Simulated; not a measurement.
# F12Tm4, r2SCAN: a self-consistent calculation at fixed positions

Program: an electronic-structure code (development build), plane waves with its own PAW datasets. The cell is a known structure type with other elements put in, at an estimated volume. It was generated, and needn't be a real material.

## Input

Lengths are in Å, energies in eV and positions fractional. Keys for the starting density, mixing and convergence are left out.

```yaml
crystal:
  lattice:
    - [6.440493, 0.0, 0.0]
    - [0.0, 6.871639, 0.0]
    - [0.0, 0.0, 4.335194]
  atoms:
    - { symbol: F, position: [0.522, 0.25, 0.584] }
    - { symbol: F, position: [0.978, 0.75, 0.084] }
    - { symbol: F, position: [0.022, 0.25, 0.916] }
    - { symbol: F, position: [0.478, 0.75, 0.416] }
    - { symbol: Tm, position: [0.368, 0.25, 0.061] }
    - { symbol: Tm, position: [0.132, 0.75, 0.561] }
    - { symbol: Tm, position: [0.868, 0.25, 0.439] }
    - { symbol: Tm, position: [0.632, 0.75, 0.939] }
    - { symbol: F, position: [0.165, 0.066, 0.384] }
    - { symbol: F, position: [0.335, 0.934, 0.884] }
    - { symbol: F, position: [0.665, 0.434, 0.116] }
    - { symbol: F, position: [0.835, 0.566, 0.616] }
    - { symbol: F, position: [0.835, 0.934, 0.616] }
    - { symbol: F, position: [0.665, 0.066, 0.116] }
    - { symbol: F, position: [0.335, 0.566, 0.884] }
    - { symbol: F, position: [0.165, 0.434, 0.384] }
kpoints:
  mp_grid: { grid: [3, 3, 4], shift: [0.5, 0.0, 0.5] }
magnetization:
  spin_polarized: false
scf:
  occupations: { method: gaussian, width: 0.0166 }
hamiltonian:
  pseudopotentials: { kind: paw }
  xc: r2scan
basis:
  ecutwfc: 500
```

## Result

- Free energy: -61433.2628 eV per cell, -3839.5789 eV per atom (its zero depends on the PAW datasets)
- Energy extrapolated to zero smearing: -61433.2526 eV per cell
- Valence electrons: 176
- k-points at the start of the run: 18 (the crystal's symmetry wasn't imposed)
- Spin: not polarised

Electrons near each atom are the smooth valence density's integral over a sphere (radii in Å: F 0.96, Tm 1.40). The spheres may overlap, only waves up to 11 Å⁻¹ are summed, and the values aren't ionic charges.

| Atom | Electrons |
|---|---|
| F 1 | 6.75 |
| F 2 | 6.75 |
| F 3 | 6.75 |
| F 4 | 6.75 |
| Tm 5 | 20.70 |
| Tm 6 | 20.70 |
| Tm 7 | 20.70 |
| Tm 8 | 20.70 |
| F 9 | 6.77 |
| F 10 | 6.77 |
| F 11 | 6.77 |
| F 12 | 6.77 |
| F 13 | 6.77 |
| F 14 | 6.77 |
| F 15 | 6.77 |
| F 16 | 6.77 |

Long-wave Fourier components of the smooth valence density, as its integral over the cell times exp(-iG·r), in electrons:

| h k l | d, Å | Re | Im |
|---|---|---|---|
| 0 1 1 | 3.667 | -26.5 | 0.00 |
| 0 1 -1 | 3.667 | 26.5 | 0.00 |
| 1 0 1 | 3.596 | -40.4 | -0.01 |
| 1 0 -1 | 3.596 | -40.4 | -0.01 |
| 0 2 0 | 3.436 | -58.5 | 0.00 |
| 2 0 0 | 3.220 | -5.61 | 0.00 |
| 1 1 1 | 3.186 | -35.0 | -0.01 |
| 1 1 -1 | 3.186 | -35.0 | -0.01 |
| 1 -1 1 | 3.186 | 35.0 | 0.01 |
| 1 -1 -1 | 3.186 | 35.0 | 0.01 |
| 2 1 0 | 2.916 | 39.8 | 0.02 |
| 2 -1 0 | 2.916 | -39.8 | -0.02 |
| 2 0 1 | 2.585 | 0.34 | 0.01 |
| 2 0 -1 | 2.585 | -0.34 | -0.01 |

This state isn't known to be the ground state.
